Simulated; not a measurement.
# Zn2ORb4, r2SCAN: a self-consistent calculation at fixed positions

Program: an electronic-structure code (development build), plane waves with its own PAW datasets. The cell is a known structure type with other elements put in, at an estimated volume. It was generated, and needn't be a real material.

## Input

Lengths are in Å, energies in eV and positions fractional. Keys for the starting density, mixing and convergence are left out.

```yaml
crystal:
  lattice:
    - [0.0, 5.246954, 0.0]
    - [5.246954, 0.0, 0.0]
    - [2.623477, 2.623477, -8.312817]
  atoms:
    - { symbol: Zn, position: [0.35614, 0.35614, 0.28772] }
    - { symbol: Zn, position: [0.64386, 0.64386, 0.71228] }
    - { symbol: O, position: [0.0, 0.0, 0.0] }
    - { symbol: Rb, position: [0.15489, 0.15489, 0.69022] }
    - { symbol: Rb, position: [0.84511, 0.84511, 0.30978] }
    - { symbol: Rb, position: [0.5, 0.0, 0.0] }
    - { symbol: Rb, position: [0.0, 0.5, 0.0] }
kpoints:
  mp_grid: { grid: [4, 4, 2], shift: [0.5, 0.5, 0.0] }
magnetization:
  spin_polarized: false
scf:
  occupations: { method: cold, width: 0.0506 }
  lower_state_search: "off"
hamiltonian:
  pseudopotentials: { kind: paw }
  xc: r2scan
basis:
  ecutwfc: 500
```

## Result

- Free energy: -20330.2791 eV per cell, -2904.3256 eV per atom (its zero depends on the PAW datasets)
- Energy extrapolated to zero smearing: -20330.2779 eV per cell
- Valence electrons: 66
- k-points at the start of the run: 12
- Spin: not polarised

Electrons near each atom are the smooth valence density's integral over a sphere (radii in Å: Zn 1.40, O 0.95, Rb 1.40). The spheres may overlap, only waves up to 11 Å⁻¹ are summed, and the values aren't ionic charges.

| Atom | Electrons |
|---|---|
| Zn 1 | 10.95 |
| Zn 2 | 10.95 |
| O 3 | 5.64 |
| Rb 4 | 7.52 |
| Rb 5 | 7.52 |
| Rb 6 | 7.55 |
| Rb 7 | 7.55 |

Long-wave Fourier components of the smooth valence density, as its integral over the cell times exp(-iG·r), in electrons:

| h k l | d, Å | Re | Im |
|---|---|---|---|
| 0 0 1 | 8.313 | 10.7 | 0.00 |
| 0 1 0 | 5.004 | 0.32 | 0.00 |
| 0 1 1 | 5.004 | 0.32 | 0.00 |
| 1 0 0 | 5.004 | 0.32 | 0.00 |
| 1 0 1 | 5.004 | 0.32 | 0.00 |
| 0 0 2 | 4.156 | -8.61 | 0.00 |
| 0 1 2 | 3.810 | 12.1 | 0.00 |
| 0 1 -1 | 3.810 | 12.1 | 0.00 |
| 1 0 2 | 3.810 | 12.1 | 0.00 |
| 1 0 -1 | 3.810 | 12.1 | 0.00 |
| 1 1 1 | 3.710 | 24.0 | 0.00 |
| 1 -1 0 | 3.710 | 24.0 | 0.00 |
| 1 1 0 | 3.388 | -12.2 | 0.00 |
| 1 1 2 | 3.388 | -12.2 | 0.00 |

This state isn't known to be the ground state.
